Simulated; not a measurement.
# S16Mg4In8, r2SCAN: a self-consistent calculation at fixed positions

Program: an electronic-structure code (development build), plane waves with its own PAW datasets. The cell is a crystal's, with a point defect. It was generated, and needn't be a real material.

## Input

Lengths are in Å, energies in eV and positions fractional. Keys for the starting density, mixing and convergence are left out.

```yaml
crystal:
  lattice:
    - [-5.466769, 0.027048, 5.44975]
    - [5.50215, 0.000553, 5.485131]
    - [-0.026495, 11.014729, 0.027601]
  atoms:
    - { symbol: S, position: [0.001511, 0.008512, 0.989669] }
    - { symbol: Mg, position: [0.520194, 0.492603, 0.497177] }
    - { symbol: Mg, position: [0.01137, 0.487, 0.247976] }
    - { symbol: Mg, position: [0.498951, 0.989751, 0.736908] }
    - { symbol: In, position: [0.00793, 0.251482, 0.636843] }
    - { symbol: In, position: [0.484205, 0.736296, 0.141365] }
    - { symbol: In, position: [0.239906, 0.483833, 0.867498] }
    - { symbol: In, position: [0.743467, 0.005717, 0.363852] }
    - { symbol: In, position: [0.268404, 0.99368, 0.375674] }
    - { symbol: In, position: [0.759825, 0.481396, 0.870717] }
    - { symbol: In, position: [0.995984, 0.773581, 0.618959] }
    - { symbol: In, position: [0.522568, 0.258658, 0.132659] }
    - { symbol: S, position: [0.008309, 0.732593, 0.393865] }
    - { symbol: S, position: [0.484792, 0.262433, 0.874238] }
    - { symbol: S, position: [0.25976, 0.993253, 0.143129] }
    - { symbol: S, position: [0.765946, 0.496198, 0.640594] }
    - { symbol: S, position: [0.258627, 0.510635, 0.113312] }
    - { symbol: S, position: [0.753523, 0.996239, 0.624556] }
    - { symbol: S, position: [0.985484, 0.279894, 0.874319] }
    - { symbol: S, position: [0.480665, 0.746531, 0.374421] }
    - { symbol: S, position: [0.22782, 0.019621, 0.611357] }
    - { symbol: Mg, position: [0.71804, 0.509434, 0.112603] }
    - { symbol: S, position: [0.997767, 0.737777, 0.878756] }
    - { symbol: S, position: [0.503601, 0.228986, 0.370511] }
    - { symbol: S, position: [0.004778, 0.244569, 0.376099] }
    - { symbol: S, position: [0.466278, 0.751501, 0.891676] }
    - { symbol: S, position: [0.236275, 0.51598, 0.63788] }
    - { symbol: S, position: [0.755935, 0.013418, 0.128699] }
kpoints:
  mp_grid: { grid: [3, 3, 2], shift: [0.0, 0.0, 0.5] }
magnetization:
  spin_polarized: false
scf:
  occupations: { method: fermi_dirac }
  lower_state_search: "off"
hamiltonian:
  pseudopotentials: { kind: paw }
  xc: r2scan
basis:
  ecutwfc: 500
```

## Result

- Free energy: -67108.1376 eV per cell, -2396.7192 eV per atom (its zero depends on the PAW datasets)
- Energy extrapolated to zero smearing: -67107.9851 eV per cell
- Valence electrons: 240
- k-points at the start of the run: 9
- Spin: not polarised

Electrons near each atom are the smooth valence density's integral over a sphere (radii in Å: S 1.32, Mg 1.40, In 1.40). The spheres may overlap, only waves up to 11 Å⁻¹ are summed, and the values aren't ionic charges.

| Atom | Electrons |
|---|---|
| S 1 | 5.02 |
| Mg 2 | 8.93 |
| Mg 3 | 9.04 |
| Mg 4 | 8.97 |
| In 5 | 11.31 |
| In 6 | 11.49 |
| In 7 | 11.40 |
| In 8 | 11.26 |
| In 9 | 11.37 |
| In 10 | 11.52 |
| In 11 | 11.32 |
| In 12 | 11.42 |
| S 13 | 5.32 |
| S 14 | 5.30 |
| S 15 | 5.24 |
| S 16 | 5.37 |
| S 17 | 5.37 |
| S 18 | 5.37 |
| S 19 | 5.43 |
| S 20 | 5.40 |
| S 21 | 5.41 |
| Mg 22 | 9.16 |
| S 23 | 5.19 |
| S 24 | 5.42 |
| S 25 | 5.32 |
| S 26 | 5.25 |
| S 27 | 5.33 |
| S 28 | 5.22 |

Long-wave Fourier components of the smooth valence density, as the integral over the cell of the density times exp(-iG·r), in electrons:

| h k l | d, Å | Re | Im |
|---|---|---|---|
| 0 0 1 | 11.014 | -2.16 | -2.98 |
| 0 1 0 | 7.769 | -9.40 | -2.77 |
| 1 0 0 | 7.719 | -4.52 | 2.36 |
| 0 1 1 | 6.349 | -23.4 | -15.0 |
| 0 1 -1 | 6.348 | -27.8 | 10.8 |
| 1 0 1 | 6.342 | -14.6 | 24.6 |
| 1 0 -1 | 6.301 | -19.3 | -17.8 |
| 0 0 2 | 5.507 | -8.97 | -4.03 |
| 1 -1 0 | 5.484 | -8.84 | -2.57 |
| 1 1 0 | 5.467 | 0.61 | -5.58 |
| 1 -1 1 | 4.919 | -5.57 | 2.09 |
| 1 1 1 | 4.907 | -1.97 | -6.92 |
| 1 -1 -1 | 4.900 | -2.47 | -1.72 |
| 1 1 -1 | 4.887 | 2.56 | 1.63 |

This state isn't known to be the ground state.
